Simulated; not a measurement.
# Ag2Ga2S4, a composed functional: a self-consistent calculation at fixed positions

Program: an electronic-structure code (development build), plane waves with its own PAW datasets. The cell is strained, with displaced atoms. It was generated, and needn't be a real material.

## Input

Lengths are in Å, energies in eV and positions fractional. Keys for the starting density, mixing and convergence are left out.

```yaml
crystal:
  lattice:
    - [-0.084056, 5.671945, -0.000808]
    - [5.763326, -0.084056, -0.139447]
    - [2.964383, 2.794667, -5.343021]
  atoms:
    - { symbol: Ag, position: [0.013075, 0.003804, 0.008337] }
    - { symbol: Ag, position: [0.762733, 0.286678, 0.492073] }
    - { symbol: Ga, position: [0.479065, 0.455126, 0.010747] }
    - { symbol: Ga, position: [0.233801, 0.739695, 0.519356] }
    - { symbol: S, position: [0.393486, 0.443941, 0.748249] }
    - { symbol: S, position: [0.593009, 0.118957, 0.256926] }
    - { symbol: S, position: [0.850583, 0.791231, 0.778397] }
    - { symbol: S, position: [0.156518, 0.610862, 0.268484] }
kpoints:
  mp_grid: { grid: [4, 4, 4], shift: [0.0, 0.5, 0.0] }
magnetization:
  spin_polarized: false
scf:
  occupations: { method: fermi_dirac }
  lower_state_search: "off"
hamiltonian:
  pseudopotentials: { kind: paw }
  xc: { exchange: { rpw86: 0.67, b88: 0.33 }, correlation: lyp }
basis:
  ecutwfc: 420
```

## Result

- Free energy: -26521.0071 eV per cell, -3315.1259 eV per atom (its zero depends on the PAW datasets)
- Energy extrapolated to zero smearing: -26521.0071 eV per cell
- Valence electrons: 88
- k-points at the start of the run: 32
- Spin: not polarised

Electrons near each atom are the smooth valence density's integral over a sphere (radii in Å: Ag 1.40, Ga 1.40, S 1.32). The spheres may overlap, only waves up to 11 Å⁻¹ are summed, and the values aren't ionic charges.

| Atom | Electrons |
|---|---|
| Ag 1 | 18.00 |
| Ag 2 | 18.11 |
| Ga 3 | 12.61 |
| Ga 4 | 12.34 |
| S 5 | 5.66 |
| S 6 | 5.45 |
| S 7 | 5.42 |
| S 8 | 5.50 |

Long-wave Fourier components of the smooth valence density, as the integral over the cell of the density times exp(-iG·r), in electrons:

| h k l | d, Å | Re | Im |
|---|---|---|---|
| 0 0 1 | 5.268 | 0.11 | -1.09 |
| 0 1 1 | 5.157 | 5.24 | -1.03 |
| 1 0 1 | 4.996 | 3.10 | -6.63 |
| 1 0 0 | 4.990 | 5.51 | 2.00 |
| 0 1 0 | 4.953 | -2.02 | -5.51 |
| 1 -1 0 | 4.100 | -0.17 | -4.82 |
| 1 1 1 | 3.982 | 0.55 | 4.49 |
| 1 -1 -1 | 3.289 | 46.0 | -10.0 |
| 1 1 2 | 3.230 | 43.2 | -14.9 |
| 1 -1 1 | 3.185 | 45.7 | 9.27 |
| 1 1 0 | 3.126 | 42.1 | 10.1 |
| 0 1 2 | 3.064 | 4.52 | -8.24 |
| 1 0 2 | 2.988 | 3.00 | 2.48 |
| 1 0 -1 | 2.984 | 1.57 | -5.58 |

This state isn't known to be the ground state.
